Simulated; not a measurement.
# CH4, a composed functional: a self-consistent calculation at fixed positions

Program: an electronic-structure code (development build), plane waves with its own PAW datasets. The system is an isolated atom, molecule or cluster in a periodic box.

## Input

Lengths are in Å, energies in eV and positions fractional. Keys for the starting density, mixing and convergence are left out.

```yaml
crystal:
  lattice:
    - [10.910574, 0.0, 0.0]
    - [0.0, 11.116048, 0.0]
    - [0.0, 0.0, 10.816413]
  atoms:
    - { symbol: C, position: [0.498519418, 0.488141575, 0.541064275] }
    - { symbol: H, position: [0.511237905, 0.489069788, 0.431769953] }
    - { symbol: H, position: [0.571956307, 0.467997871, 0.568230047] }
    - { symbol: H, position: [0.47429402, 0.579868455, 0.566597969] }
    - { symbol: H, position: [0.428043693, 0.420131545, 0.555903893] }
kpoints:
  mp_grid: { grid: [1, 1, 1], shift: [0, 0, 0] }
magnetization:
  spin_polarized: false
scf:
  occupations: { method: gaussian, width: 0.1274 }
hamiltonian:
  pseudopotentials: { kind: paw }
  xc:
    exchange: hjs_pbesol
    correlation: pbesol
    exx: { coeff: 0.333, omega: 0.298 }
basis:
  ecutwfc: 420
```

## Result

- Free energy: -311.4818 eV per cell, -62.2964 eV per atom (its zero depends on the PAW datasets)
- Valence electrons: 8
- k-points at the start of the run: 1
- Spin: not polarised

Electrons near each atom are the smooth valence density's integral over a sphere (radii in Å: C 1.06, H 0.66). The spheres may overlap, only waves up to 11 Å⁻¹ are summed, and the values aren't ionic charges.

| Atom | Electrons |
|---|---|
| C 1 | 4.75 |
| H 2 | 0.76 |
| H 3 | 1.19 |
| H 4 | 0.87 |
| H 5 | 0.87 |

Long-wave Fourier components of the smooth valence density, as its integral over the cell times exp(-iG·r), in electrons:

| h k l | d, Å | Re | Im |
|---|---|---|---|
| 0 1 0 | 11.116 | -7.47 | -0.54 |
| 1 0 0 | 10.911 | -7.51 | -0.13 |
| 0 0 1 | 10.816 | -7.26 | 1.70 |
| 1 1 0 | 7.787 | 6.99 | 0.55 |
| 1 -1 0 | 7.787 | 7.06 | -0.40 |
| 0 1 1 | 7.752 | 6.89 | -1.06 |
| 0 1 -1 | 7.752 | 6.69 | 2.06 |
| 1 0 1 | 7.681 | 6.90 | -1.45 |
| 1 0 -1 | 7.681 | 6.76 | 1.70 |
| 1 1 1 | 6.319 | -6.48 | 0.93 |
| 1 1 -1 | 6.319 | -6.23 | -1.95 |
| 1 -1 1 | 6.319 | -6.40 | 1.82 |
| 1 -1 -1 | 6.319 | -6.46 | -1.08 |
| 0 2 0 | 5.558 | 6.09 | 0.96 |

This state isn't known to be the ground state.
